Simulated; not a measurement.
# Ni4Sn4Dy4, r2SCAN: a self-consistent calculation at fixed positions

Program: an electronic-structure code (development build), plane waves with its own PAW datasets. The cell is a known structure type with other elements put in, at an estimated volume. It was generated, and needn't be a real material.

## Input

Lengths are in Å, energies in eV and positions fractional. Keys for the starting density, mixing and convergence are left out.

```yaml
crystal:
  lattice:
    - [7.133617, 0.0, 0.0]
    - [0.0, 4.53178, 0.0]
    - [0.0, 0.0, 7.450622]
  atoms:
    - { symbol: Ni, position: [0.161, 0.25, 0.561] }
    - { symbol: Ni, position: [0.339, 0.75, 0.061] }
    - { symbol: Ni, position: [0.661, 0.25, 0.939] }
    - { symbol: Ni, position: [0.839, 0.75, 0.439] }
    - { symbol: Sn, position: [0.83, 0.25, 0.574] }
    - { symbol: Sn, position: [0.67, 0.75, 0.074] }
    - { symbol: Sn, position: [0.33, 0.25, 0.926] }
    - { symbol: Sn, position: [0.17, 0.75, 0.426] }
    - { symbol: Dy, position: [0.026, 0.25, 0.206] }
    - { symbol: Dy, position: [0.474, 0.75, 0.706] }
    - { symbol: Dy, position: [0.526, 0.25, 0.294] }
    - { symbol: Dy, position: [0.974, 0.75, 0.794] }
kpoints:
  mp_grid: { grid: [3, 4, 3], shift: [0.5, 0.5, 0.5] }
magnetization:
  spin_polarized: false
scf:
  occupations: { method: gaussian, width: 0.0524 }
  lower_state_search: standard
hamiltonian:
  pseudopotentials: { kind: paw }
  xc: r2scan
basis:
  ecutwfc: 500
```

## Result

- Free energy: -89993.6523 eV per cell, -7499.4710 eV per atom (its zero depends on the PAW datasets)
- Energy extrapolated to zero smearing: -89993.5939 eV per cell
- Valence electrons: 208
- k-points at the start of the run: 8
- Spin: not polarised

Electrons near each atom are the smooth valence density's integral over a sphere (radii in Å: Ni 1.38, Sn 1.40, Dy 1.40). The spheres may overlap, only waves up to 11 Å⁻¹ are summed, and the values aren't ionic charges.

| Atom | Electrons |
|---|---|
| Ni 1 | 17.86 |
| Ni 2 | 17.86 |
| Ni 3 | 17.86 |
| Ni 4 | 17.86 |
| Sn 5 | 12.67 |
| Sn 6 | 12.67 |
| Sn 7 | 12.67 |
| Sn 8 | 12.67 |
| Dy 9 | 17.91 |
| Dy 10 | 17.91 |
| Dy 11 | 17.91 |
| Dy 12 | 17.91 |

Long-wave Fourier components of the smooth valence density, as its integral over the cell times exp(-iG·r), in electrons:

| h k l | d, Å | Re | Im |
|---|---|---|---|
| 1 0 1 | 5.153 | -33.9 | 0.00 |
| 1 0 -1 | 5.153 | -33.9 | 0.00 |
| 0 1 1 | 3.872 | -16.2 | 0.00 |
| 0 1 -1 | 3.872 | 16.2 | 0.00 |
| 0 0 2 | 3.725 | 17.0 | 0.00 |
| 2 0 0 | 3.567 | 7.34 | 0.00 |
| 1 1 1 | 3.403 | 14.6 | 0.00 |
| 1 1 -1 | 3.403 | 14.6 | 0.00 |
| 1 -1 1 | 3.403 | -14.6 | 0.00 |
| 1 -1 -1 | 3.403 | -14.6 | 0.00 |
| 1 0 2 | 3.302 | -13.2 | 0.00 |
| 1 0 -2 | 3.302 | 13.2 | 0.00 |
| 2 0 1 | 3.217 | -10.6 | 0.00 |
| 2 0 -1 | 3.217 | 10.6 | 0.00 |

This state isn't known to be the ground state.
